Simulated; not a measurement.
# Ru3B, LDA: a self-consistent calculation at fixed positions

Program: an electronic-structure code (development build), plane waves with its own PAW datasets. The cell is a known structure type with other elements put in, at an estimated volume. It was generated, and needn't be a real material.

## Input

Lengths are in Å, energies in eV and positions fractional. Keys for the starting density, mixing and convergence are left out.

```yaml
crystal:
  lattice:
    - [0.0, 2.69387925, 2.69387925]
    - [2.69387925, 0.0, 2.69387925]
    - [2.69387925, 2.69387925, 0.0]
  atoms:
    - { symbol: Ru, position: [0.5, 0.5, 0.5], spin: 2, spin_axis: [0.4285, -0.84985, 0.30682] }
    - { symbol: Ru, position: [0.25, 0.25, 0.25], spin: 2, spin_axis: [-0.67698, -0.2374, -0.69667] }
    - { symbol: Ru, position: [0.75, 0.75, 0.75], spin: 2, spin_axis: [0.23752, 0.7908, -0.56411] }
    - { symbol: B, position: [0.0, 0.0, 0.0] }
kpoints:
  mp_grid: { grid: [6, 6, 6], shift: [0.0, 0.0, 0.0] }
magnetization:
  noncollinear: true
  spin_orbit: false
scf:
  occupations: { method: fermi_dirac }
hamiltonian:
  pseudopotentials: { kind: paw }
  xc: lda
basis:
  ecutwfc: 420
```

## Result

- Free energy: -17420.1364 eV per cell, -4355.0341 eV per atom (its zero depends on the PAW datasets)
- Energy extrapolated to zero smearing: -17420.0858 eV per cell
- Valence electrons: 51
- k-points at the start of the run: 22
- Spin: spinor wavefunctions, with every site's spin moment under 0.01 μB

Electrons near each atom are the smooth valence density's integral over a sphere (radii in Å: Ru 1.40, B 1.15). The spheres may overlap, only waves up to 11 Å⁻¹ are summed, and the values aren't ionic charges.

| Atom | Electrons |
|---|---|
| Ru 1 | 16.79 |
| Ru 2 | 16.37 |
| Ru 3 | 16.37 |
| B 4 | 3.03 |

Long-wave Fourier components of the smooth valence density, as its integral over the cell times exp(-iG·r), in electrons:

| h k l | d, Å | Re | Im |
|---|---|---|---|
| 0 0 1 | 3.111 | -8.57 | 0.00 |
| 0 1 0 | 3.111 | -8.57 | 0.00 |
| 1 0 0 | 3.111 | -8.57 | 0.00 |
| 1 1 1 | 3.111 | -8.57 | 0.00 |
| 0 1 1 | 2.694 | -7.54 | 0.00 |
| 1 0 1 | 2.694 | -7.54 | 0.00 |
| 1 1 0 | 2.694 | -7.54 | 0.00 |
| 0 1 -1 | 1.905 | 16.2 | 0.00 |
| 1 0 -1 | 1.905 | 16.2 | 0.00 |
| 1 1 2 | 1.905 | 16.2 | 0.00 |
| 1 2 1 | 1.905 | 16.2 | 0.00 |
| 1 -1 0 | 1.905 | 16.2 | 0.00 |
| 2 1 1 | 1.905 | 16.2 | 0.00 |
| 0 1 2 | 1.625 | -3.66 | 0.00 |

This state isn't known to be the ground state.
